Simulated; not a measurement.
# Pb8Hg4Se16, a composed functional: a self-consistent calculation at fixed positions

Program: an electronic-structure code (development build), plane waves with its own PAW datasets. The cell is a slab in vacuum. It was generated, and needn't be a real material.

## Input

Lengths are in Å, energies in eV and positions fractional. Keys for the starting density, mixing and convergence are left out.

```yaml
crystal:
  lattice:
    - [6.256264, 0.0, 0.0]
    - [0.296705, 6.126423, 0.0]
    - [0.0, 0.0, 38.35761779]
  atoms:
    - { symbol: Pb, position: [0.939266, 0.056338, 0.33420153] }
    - { symbol: Pb, position: [0.377716, 0.522737, 0.48244929] }
    - { symbol: Pb, position: [0.916751, 0.011112, 0.62519002] }
    - { symbol: Pb, position: [0.40791, 0.510226, 0.77840125] }
    - { symbol: Hg, position: [0.444566, 0.548228, 0.32926722] }
    - { symbol: Hg, position: [0.915645, 0.025317, 0.48133215] }
    - { symbol: Hg, position: [0.387944, 0.514497, 0.63164802] }
    - { symbol: Hg, position: [0.891597, 0.998035, 0.777962] }
    - { symbol: Pb, position: [0.93756, 0.559757, 0.25721632] }
    - { symbol: Pb, position: [0.396744, 0.018168, 0.40838772] }
    - { symbol: Pb, position: [0.928388, 0.530001, 0.55728596] }
    - { symbol: Pb, position: [0.424064, 0.007649, 0.70341257] }
    - { symbol: Se, position: [0.672288, 0.841689, 0.29038043] }
    - { symbol: Se, position: [0.181105, 0.300589, 0.43953763] }
    - { symbol: Se, position: [0.69179, 0.786008, 0.58643934] }
    - { symbol: Se, position: [0.163163, 0.270348, 0.7353853] }
    - { symbol: Se, position: [0.656079, 0.309416, 0.22159875] }
    - { symbol: Se, position: [0.130905, 0.800919, 0.36880714] }
    - { symbol: Se, position: [0.630113, 0.246237, 0.52050883] }
    - { symbol: Se, position: [0.146292, 0.762666, 0.6689033] }
    - { symbol: Se, position: [0.158416, 0.27408, 0.29235752] }
    - { symbol: Se, position: [0.664888, 0.721787, 0.4392336] }
    - { symbol: Se, position: [0.145968, 0.266788, 0.58636421] }
    - { symbol: Se, position: [0.613735, 0.708674, 0.73816754] }
    - { symbol: Se, position: [0.221456, 0.807033, 0.2262582] }
    - { symbol: Se, position: [0.721423, 0.276767, 0.36855879] }
    - { symbol: Se, position: [0.193275, 0.764462, 0.52420404] }
    - { symbol: Se, position: [0.693948, 0.226037, 0.67273285] }
kpoints:
  mp_grid: { grid: [3, 3, 1], shift: [0.0, 0.5, 0.0] }
magnetization:
  spin_polarized: false
scf:
  occupations: { method: fermi_dirac }
  lower_state_search: "off"
hamiltonian:
  pseudopotentials: { kind: paw }
  xc: { exchange: r2scan, correlation: pbe }
efield:
  axis: 3
  dipole_correction: true
basis:
  ecutwfc: 500
```

## Result

- Free energy: -238292.9520 eV per cell, -8510.4626 eV per atom (its zero depends on the PAW datasets)
- Energy extrapolated to zero smearing: -238292.7314 eV per cell
- Valence electrons: 448
- k-points at the start of the run: 5
- Spin: not polarised

Electrons near each atom are the smooth valence density's integral over a sphere (radii in Å: Pb 1.40, Hg 1.40, Se 1.40). The spheres may overlap, only waves up to 11 Å⁻¹ are summed, and the values aren't ionic charges.

| Atom | Electrons |
|---|---|
| Pb 1 | 12.35 |
| Pb 2 | 12.14 |
| Pb 3 | 12.16 |
| Pb 4 | 12.03 |
| Hg 5 | 18.39 |
| Hg 6 | 18.42 |
| Hg 7 | 18.47 |
| Hg 8 | 18.51 |
| Pb 9 | 11.99 |
| Pb 10 | 12.11 |
| Pb 11 | 12.29 |
| Pb 12 | 12.15 |
| Se 13 | 14.92 |
| Se 14 | 15.18 |
| Se 15 | 15.23 |
| Se 16 | 15.04 |
| Se 17 | 14.69 |
| Se 18 | 15.24 |
| Se 19 | 14.97 |
| Se 20 | 15.08 |
| Se 21 | 15.06 |
| Se 22 | 14.94 |
| Se 23 | 15.23 |
| Se 24 | 15.26 |
| Se 25 | 14.73 |
| Se 26 | 15.21 |
| Se 27 | 15.16 |
| Se 28 | 15.09 |

Long-wave Fourier components of the smooth valence density, as its integral over the cell times exp(-iG·r), in electrons:

| h k l | d, Å | Re | Im |
|---|---|---|---|
| 0 0 1 | 38.358 | -228 | 4.38 |
| 0 0 2 | 19.179 | -67.5 | 1.75 |
| 0 0 3 | 12.786 | 48.8 | -0.30 |
| 0 0 4 | 9.589 | 53.7 | -10.9 |
| 0 0 5 | 7.671 | -7.04 | 5.96 |
| 0 0 6 | 6.393 | -19.8 | 15.8 |
| 1 0 0 | 6.249 | 4.07 | -4.78 |
| 1 0 1 | 6.168 | -2.77 | 0.20 |
| 1 0 -1 | 6.168 | -9.92 | 11.3 |
| 0 1 0 | 6.126 | 2.70 | 3.60 |
| 0 1 1 | 6.050 | -0.20 | 11.6 |
| 0 1 -1 | 6.050 | -2.06 | -11.8 |
| 1 0 2 | 5.941 | 8.68 | -3.42 |
| 1 0 -2 | 5.941 | 12.9 | 2.57 |

This state isn't known to be the ground state.
